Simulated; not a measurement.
# EuNiSb, r2SCAN: a self-consistent calculation at fixed positions

Program: an electronic-structure code (development build), plane waves with its own PAW datasets. The cell is a known structure type with other elements put in, then strained and with its atoms displaced. It was generated, and needn't be a real material.

## Input

Lengths are in Å, energies in eV and positions fractional. Keys for the starting density, mixing and convergence are left out.

```yaml
crystal:
  lattice:
    - [-0.032536, 3.316451, 3.357503]
    - [3.321228, -0.004009, 3.328976]
    - [3.336676, 3.303372, -0.019457]
  atoms:
    - { symbol: Eu, position: [0.400052, 0.58397, 0.534295] }
    - { symbol: Ni, position: [0.307708, 0.288994, 0.180875] }
    - { symbol: Sb, position: [0.962863, 0.016995, 0.963193] }
kpoints:
  mp_grid: { grid: [5, 5, 5], shift: [0.0, 0.0, 0.5] }
magnetization:
  spin_polarized: false
scf:
  occupations: { method: fermi_dirac }
  lower_state_search: standard
hamiltonian:
  pseudopotentials: { kind: paw }
  xc: r2scan
basis:
  ecutwfc: 500
```

## Result

- Free energy: -21118.9133 eV per cell, -7039.6378 eV per atom (its zero depends on the PAW datasets)
- Energy extrapolated to zero smearing: -21118.8694 eV per cell
- Valence electrons: 50
- k-points at the start of the run: 63
- Spin: not polarised

Electrons near each atom are the smooth valence density's integral over a sphere (radii in Å: Eu 1.40, Ni 1.38, Sb 1.40). The spheres may overlap, only waves up to 11 Å⁻¹ are summed, and the values aren't ionic charges.

| Atom | Electrons |
|---|---|
| Eu 1 | 14.80 |
| Ni 2 | 17.63 |
| Sb 3 | 13.22 |

Long-wave Fourier components of the smooth valence density, as the integral over the cell of the density times exp(-iG·r), in electrons:

| h k l | d, Å | Re | Im |
|---|---|---|---|
| 1 0 0 | 3.881 | -4.43 | -18.6 |
| 0 0 1 | 3.861 | 5.51 | -8.78 |
| 0 1 0 | 3.837 | -3.03 | -9.98 |
| 1 1 1 | 3.831 | 1.08 | 19.9 |
| 1 1 0 | 3.353 | 8.33 | 10.5 |
| 0 1 1 | 3.345 | 3.21 | -8.59 |
| 1 0 1 | 3.312 | 3.88 | 7.46 |
| 1 0 -1 | 2.385 | 20.4 | -2.97 |
| 1 -1 0 | 2.360 | 21.4 | 7.73 |
| 2 1 1 | 2.359 | 22.6 | 1.47 |
| 0 1 -1 | 2.353 | 22.8 | -12.0 |
| 1 2 1 | 2.351 | 23.5 | -7.51 |
| 1 1 2 | 2.348 | 24.1 | 4.54 |
| 2 1 0 | 2.029 | 9.86 | 3.97 |

This state isn't known to be the ground state. Spin polarisation was switched off, and a magnetic state may lie much lower.
